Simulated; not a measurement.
# O4Al2Rb2, r2SCANh: a self-consistent calculation at fixed positions

Program: an electronic-structure code (development build), plane waves with its own PAW datasets. The cell is strained, with displaced atoms. It was generated, and needn't be a real material.

## Input

Lengths are in Å, energies in eV and positions fractional. Keys for the starting density, mixing and convergence are left out.

```yaml
crystal:
  lattice:
    - [-0.016284, 4.144351, 4.168851]
    - [4.064679, 0.081829, 4.070738]
    - [4.110531, 4.092089, 0.035978]
  atoms:
    - { symbol: O, position: [0.114509, 0.131543, 0.117787] }
    - { symbol: O, position: [0.62716, 0.125499, 0.12901] }
    - { symbol: O, position: [0.128275, 0.128071, 0.637962] }
    - { symbol: O, position: [0.129834, 0.628245, 0.123346] }
    - { symbol: Al, position: [0.978922, 0.001636, 0.006582] }
    - { symbol: Al, position: [0.248701, 0.248253, 0.249948] }
    - { symbol: Rb, position: [0.510964, 0.504521, 0.505533] }
    - { symbol: Rb, position: [0.759711, 0.746551, 0.731296] }
kpoints:
  mp_grid: { grid: [2, 3, 2], shift: [0, 0, 0] }
magnetization:
  spin_polarized: false
scf:
  occupations: { method: fermi_dirac, width: 0.0582 }
hamiltonian:
  pseudopotentials: { kind: paw }
  xc: r2scanh
basis:
  ecutwfc: 500
```

## Result

The hybrid ran on the mesh above. Its free energy and density were then corrected to a 4×4×4 mesh, by adding the change that an r2SCAN run showed between the two meshes.

- Free energy: -9921.4054 eV per cell, -1240.1757 eV per atom (its zero depends on the PAW datasets)
- Valence electrons: 48
- k-points at the start of the run: 8
- Spin: not polarised

Electrons near each atom are the smooth valence density's integral over a sphere (radii in Å: O 0.95, Al 1.40, Rb 1.40). The spheres may overlap, only waves up to 11 Å⁻¹ are summed, and the values aren't ionic charges.

| Atom | Electrons |
|---|---|
| O 1 | 5.79 |
| O 2 | 5.85 |
| O 3 | 5.82 |
| O 4 | 5.85 |
| Al 5 | 4.70 |
| Al 6 | 3.87 |
| Rb 7 | 7.45 |
| Rb 8 | 7.45 |

Long-wave Fourier components of the smooth valence density, as the integral over the cell of the density times exp(-iG·r), in electrons:

| h k l | d, Å | Re | Im |
|---|---|---|---|
| 1 0 0 | 4.788 | 3.59 | -2.34 |
| 1 1 1 | 4.763 | 4.63 | 2.86 |
| 0 0 1 | 4.707 | 2.77 | -2.47 |
| 0 1 0 | 4.637 | 2.74 | -3.04 |
| 1 1 0 | 4.100 | 0.26 | -0.25 |
| 0 1 1 | 4.095 | 0.52 | -1.20 |
| 1 0 1 | 4.076 | 1.24 | -0.86 |
| 2 1 1 | 2.939 | 8.65 | -1.96 |
| 1 0 -1 | 2.920 | 8.58 | -1.19 |
| 1 1 2 | 2.900 | 8.57 | 0.10 |
| 1 -1 0 | 2.878 | 8.38 | 0.15 |
| 1 2 1 | 2.875 | 8.35 | -0.88 |
| 0 1 -1 | 2.844 | 8.26 | -0.76 |
| 2 1 0 | 2.502 | -8.75 | -8.35 |

This state isn't known to be the ground state.
